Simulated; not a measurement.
# Ir4Si4, r2SCAN: a self-consistent calculation at fixed positions

Program: an electronic-structure code (development build), plane waves with its own PAW datasets. The cell is a known structure type with other elements put in, then strained and with its atoms displaced. It was generated, and needn't be a real material.

## Input

Lengths are in Å, energies in eV and positions fractional. Keys for the starting density, mixing and convergence are left out.

```yaml
crystal:
  lattice:
    - [5.8485, -0.003951, -0.027316]
    - [-0.003726, 5.674971, -0.050557]
    - [-0.016591, -0.032557, 3.543258]
  atoms:
    - { symbol: Ir, position: [0.183867, 0.979888, 0.299695] }
    - { symbol: Ir, position: [0.793054, 0.962708, 0.752481] }
    - { symbol: Ir, position: [0.718207, 0.506308, 0.701693] }
    - { symbol: Ir, position: [0.295015, 0.499492, 0.324416] }
    - { symbol: Si, position: [0.633927, 0.194845, 0.198969] }
    - { symbol: Si, position: [0.374538, 0.783848, 0.74186] }
    - { symbol: Si, position: [0.116963, 0.279347, 0.745644] }
    - { symbol: Si, position: [0.862678, 0.730797, 0.234417] }
kpoints:
  mp_grid: { grid: [3, 3, 5], shift: [0.5, 0.5, 0.5] }
magnetization:
  spin_polarized: false
scf:
  occupations: { method: gaussian, width: 0.0205 }
  lower_state_search: "off"
hamiltonian:
  pseudopotentials: { kind: paw }
  xc: r2scan
basis:
  ecutwfc: 500
```

## Result

- Free energy: -50353.2140 eV per cell, -6294.1517 eV per atom (its zero depends on the PAW datasets)
- Energy extrapolated to zero smearing: -50353.2133 eV per cell
- Valence electrons: 84
- k-points at the start of the run: 23
- Spin: not polarised

Electrons near each atom are the smooth valence density's integral over a sphere (radii in Å: Ir 1.40, Si 1.40). The spheres may overlap, only waves up to 11 Å⁻¹ are summed, and the values aren't ionic charges.

| Atom | Electrons |
|---|---|
| Ir 1 | 16.45 |
| Ir 2 | 16.65 |
| Ir 3 | 16.37 |
| Ir 4 | 16.36 |
| Si 5 | 3.66 |
| Si 6 | 4.12 |
| Si 7 | 3.89 |
| Si 8 | 4.53 |

Long-wave Fourier components of the smooth valence density, as the integral over the cell of the density times exp(-iG·r), in electrons:

| h k l | d, Å | Re | Im |
|---|---|---|---|
| 1 0 0 | 5.848 | 2.91 | 1.34 |
| 0 1 0 | 5.674 | 0.16 | 5.92 |
| 1 -1 0 | 4.075 | 15.1 | -0.67 |
| 1 1 0 | 4.069 | 11.1 | 1.46 |
| 0 0 1 | 3.543 | -11.6 | 1.39 |
| 1 0 -1 | 3.043 | 34.1 | 5.58 |
| 0 1 -1 | 3.030 | 6.22 | -0.19 |
| 1 0 1 | 3.018 | -32.8 | 4.33 |
| 0 1 1 | 2.981 | 3.35 | -1.19 |
| 2 0 0 | 2.924 | -32.3 | -0.68 |
| 0 2 0 | 2.837 | 33.5 | 5.95 |
| 1 1 -1 | 2.698 | -4.73 | 6.45 |
| 1 -1 1 | 2.682 | -4.35 | 2.85 |
| 1 -1 -1 | 2.665 | -0.86 | -0.23 |

This state isn't known to be the ground state.
